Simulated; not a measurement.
# Ge2Nd2, PBE +U: a self-consistent calculation at fixed positions

Program: an electronic-structure code (development build), plane waves with its own PAW datasets. The cell is a known structure type with other elements put in, then strained and with its atoms displaced. It was generated, and needn't be a real material.

## Input

Lengths are in Å, energies in eV and positions fractional. Keys for the starting density, mixing and convergence are left out.

```yaml
crystal:
  lattice:
    - [4.531045, -0.056177, 0.009214]
    - [2.33398, -5.623137, 0.060646]
    - [-0.008535, 0.042595, -4.105223]
  atoms:
    - { symbol: Ge, position: [0.37422, 0.157497, 0.754012] }
    - { symbol: Ge, position: [0.572109, 0.833228, 0.258913] }
    - { symbol: Nd, position: [0.148231, 0.705315, 0.733164], spin: 3.0 }
    - { symbol: Nd, position: [0.90154, 0.247359, 0.216011], spin: 3.0 }
kpoints:
  mp_grid: { grid: [4, 3, 5], shift: [0.0, 0.5, 0.5] }
magnetization:
  spin_polarized: true
scf:
  occupations: { method: cold, width: 0.1935 }
hamiltonian:
  pseudopotentials: { kind: paw }
  xc: pbe
  hubbard:
    projectors: all-electron-ortho-atomic
    sites: [{ species: Nd, l: f, u: 5.86, j: 0.98 }]
basis:
  ecutwfc: 420
```

## Result

- Free energy: -23256.2219 eV per cell, -5814.0555 eV per atom (its zero depends on the PAW datasets)
- Energy extrapolated to zero smearing: -23256.2228 eV per cell
- Valence electrons: 56
- k-points at the start of the run: 31
- Spin: collinear
- Total spin moment of the cell: about 6.6 μB

Electrons near each atom are the smooth valence density's integral over a sphere (radii in Å: Ge 1.40, Nd 1.40). The spheres may overlap, only waves up to 11 Å⁻¹ are summed, and the values aren't ionic charges. The spin moments are the program's own, from other spheres that don't overlap.

| Atom | Electrons | Spin moment, μB |
|---|---|---|
| Ge 1 | 13.01 | -0.02 |
| Ge 2 | 12.94 | -0.02 |
| Nd 3 | 11.47 | 3.10 |
| Nd 4 | 11.50 | 3.03 |

Long-wave Fourier components of the smooth valence density, as the integral over the cell of the density times exp(-iG·r), in electrons:

| h k l | d, Å | Re | Im |
|---|---|---|---|
| 0 1 0 | 5.593 | 10.2 | -0.06 |
| 1 1 0 | 4.235 | -9.64 | -4.24 |
| 1 0 0 | 4.163 | -5.38 | -5.12 |
| 0 0 1 | 4.105 | 0.61 | 0.15 |
| 0 1 -1 | 3.342 | -3.26 | -1.40 |
| 0 1 1 | 3.277 | 3.60 | -4.57 |
| 1 1 -1 | 2.964 | 17.9 | 0.08 |
| 1 1 1 | 2.931 | -16.5 | -2.59 |
| 1 0 1 | 2.929 | 20.5 | 1.48 |
| 1 0 -1 | 2.917 | -18.4 | 0.25 |
| 1 2 0 | 2.914 | -13.5 | -2.19 |
| 1 -1 0 | 2.845 | -7.63 | 3.01 |
| 0 2 0 | 2.796 | -19.3 | -3.83 |
| 1 2 -1 | 2.397 | 20.0 | 4.28 |

This state isn't known to be the ground state. An open f shell has many self-consistent states, and a run often ends in a higher one.
